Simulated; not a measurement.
# TaCuN2, PBE +U with spin-orbit coupling: a self-consistent calculation at fixed positions

Program: an electronic-structure code (development build), plane waves with its own PAW datasets. The cell is strained, with displaced atoms. It was generated, and needn't be a real material.

## Input

Lengths are in Å, energies in eV and positions fractional. Keys for the starting density, mixing and convergence are left out.

```yaml
crystal:
  lattice:
    - [3.065972, 0.012709, -0.014911]
    - [-1.52198, 2.636794, -0.000596]
    - [-0.034976, -1.779329, 5.645439]
  atoms:
    - { symbol: Ta, position: [0.508445, 0.003005, 0.500612] }
    - { symbol: Cu, position: [0.001401, 0.993405, 0.994056], spin: 1, spin_axis: [-0.00591, -0.3006, 0.95373] }
    - { symbol: "N", position: [0.12104, 0.225552, 0.34404] }
    - { symbol: "N", position: [0.881335, 0.769982, 0.644974] }
kpoints:
  mp_grid: { grid: [7, 7, 3], shift: [0.0, 0.5, 0.0] }
magnetization:
  noncollinear: true
  spin_orbit: true
scf:
  occupations: { method: fermi_dirac }
hamiltonian:
  pseudopotentials: { kind: paw_fr }
  xc: pbe
  hubbard:
    projectors: all-electron-ortho-atomic
    sites: [{ species: Cu, l: d, u_eff: 2.99 }]
basis:
  ecutwfc: 420
```

## Result

- Free energy: -17348.3249 eV per cell, -4337.0812 eV per atom (its zero depends on the PAW datasets)
- Energy extrapolated to zero smearing: -17348.3248 eV per cell
- Valence electrons: 42
- k-points at the start of the run: 147
- Spin: spinor wavefunctions, with every site's spin moment under 0.01 μB

Electrons near each atom are the smooth valence density's integral over a sphere (radii in Å: Ta 1.40, Cu 1.40, N 1.02). The spheres may overlap, only waves up to 11 Å⁻¹ are summed, and the values aren't ionic charges.

| Atom | Electrons |
|---|---|
| Ta 1 | 12.54 |
| Cu 2 | 18.65 |
| N 3 | 5.28 |
| N 4 | 5.35 |

Eigenvalues of the Hubbard occupation matrices (spin and orbital together):

- Cu 2 3d: 0.90 0.90 0.99 0.99 0.99 0.99 0.99 1.00 1.00 1.00

Long-wave Fourier components of the smooth valence density, as its integral over the cell times exp(-iG·r), in electrons:

| h k l | d, Å | Re | Im |
|---|---|---|---|
| 0 0 1 | 5.640 | 1.74 | 0.49 |
| 0 0 2 | 2.820 | 18.2 | 0.86 |
| 1 0 0 | 2.625 | 12.7 | 0.15 |
| 0 1 -1 | 2.614 | 12.6 | 0.04 |
| 1 -1 0 | 2.613 | 13.0 | -0.60 |
| 1 0 -1 | 2.547 | 19.4 | -0.92 |
| 1 -1 1 | 2.518 | 18.8 | -0.35 |
| 0 1 0 | 2.518 | 19.3 | 0.47 |
| 0 1 -2 | 2.248 | 11.7 | -0.19 |
| 1 -1 -1 | 2.247 | 11.8 | -0.95 |
| 1 0 1 | 2.241 | 11.7 | -0.02 |
| 1 0 -2 | 2.104 | 3.82 | -0.50 |
| 1 -1 2 | 2.077 | 4.14 | 0.26 |
| 0 1 1 | 2.077 | 3.87 | 0.82 |

This state isn't known to be the ground state.
